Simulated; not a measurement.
# EuDyS2, r2SCAN: a self-consistent calculation at fixed positions

Program: an electronic-structure code (development build), plane waves with its own PAW datasets. The cell is a known structure type with other elements put in, then strained and with its atoms displaced. It was generated, and needn't be a real material.

## Input

Lengths are in Å, energies in eV and positions fractional. Keys for the starting density, mixing and convergence are left out.

```yaml
crystal:
  lattice:
    - [1.964972, 3.437077, 0.00362]
    - [-1.967987, 3.438817, -0.00703]
    - [-1.947706, 1.143285, 7.157752]
  atoms:
    - { symbol: Eu, position: [0.973843, 0.001376, 0.987409] }
    - { symbol: Dy, position: [0.461441, 0.999997, 0.491043] }
    - { symbol: S, position: [0.200452, 0.539737, 0.707985] }
    - { symbol: S, position: [0.768397, 0.434913, 0.301046] }
kpoints:
  mp_grid: { grid: [5, 6, 3], shift: [0.5, 0.0, 0.0] }
magnetization:
  spin_polarized: false
scf:
  occupations: { method: fermi_dirac }
  lower_state_search: standard
hamiltonian:
  pseudopotentials: { kind: paw }
  xc: r2scan
basis:
  ecutwfc: 500
```

## Result

- Free energy: -21206.7628 eV per cell, -5301.6907 eV per atom (its zero depends on the PAW datasets)
- Energy extrapolated to zero smearing: -21206.5383 eV per cell
- Valence electrons: 49
- k-points at the start of the run: 46
- Spin: not polarised

Electrons near each atom are the smooth valence density's integral over a sphere (radii in Å: Eu 1.40, Dy 1.40, S 1.32). The spheres may overlap, only waves up to 11 Å⁻¹ are summed, and the values aren't ionic charges.

| Atom | Electrons |
|---|---|
| Eu 1 | 14.70 |
| Dy 2 | 17.97 |
| S 3 | 5.44 |
| S 4 | 5.48 |

Long-wave Fourier components of the smooth valence density, as its integral over the cell times exp(-iG·r), in electrons:

| h k l | d, Å | Re | Im |
|---|---|---|---|
| 0 0 1 | 7.164 | -6.16 | 0.26 |
| 0 0 2 | 3.582 | 19.2 | 3.70 |
| 1 1 0 | 3.395 | -2.04 | -1.52 |
| 1 0 0 | 3.373 | -1.43 | -1.41 |
| 0 1 1 | 3.370 | -3.32 | -0.03 |
| 1 1 1 | 3.273 | 16.9 | 5.47 |
| 0 1 0 | 3.260 | 17.9 | -0.56 |
| 1 0 -1 | 3.249 | 17.4 | 2.58 |
| 1 1 -1 | 2.897 | 26.0 | 3.96 |
| 1 0 1 | 2.886 | 25.2 | 6.16 |
| 0 1 2 | 2.876 | 26.2 | 2.87 |
| 1 1 2 | 2.683 | -0.71 | -1.13 |
| 0 1 -1 | 2.681 | -0.46 | 0.17 |
| 1 0 -2 | 2.667 | -1.34 | -1.22 |

This state isn't known to be the ground state.
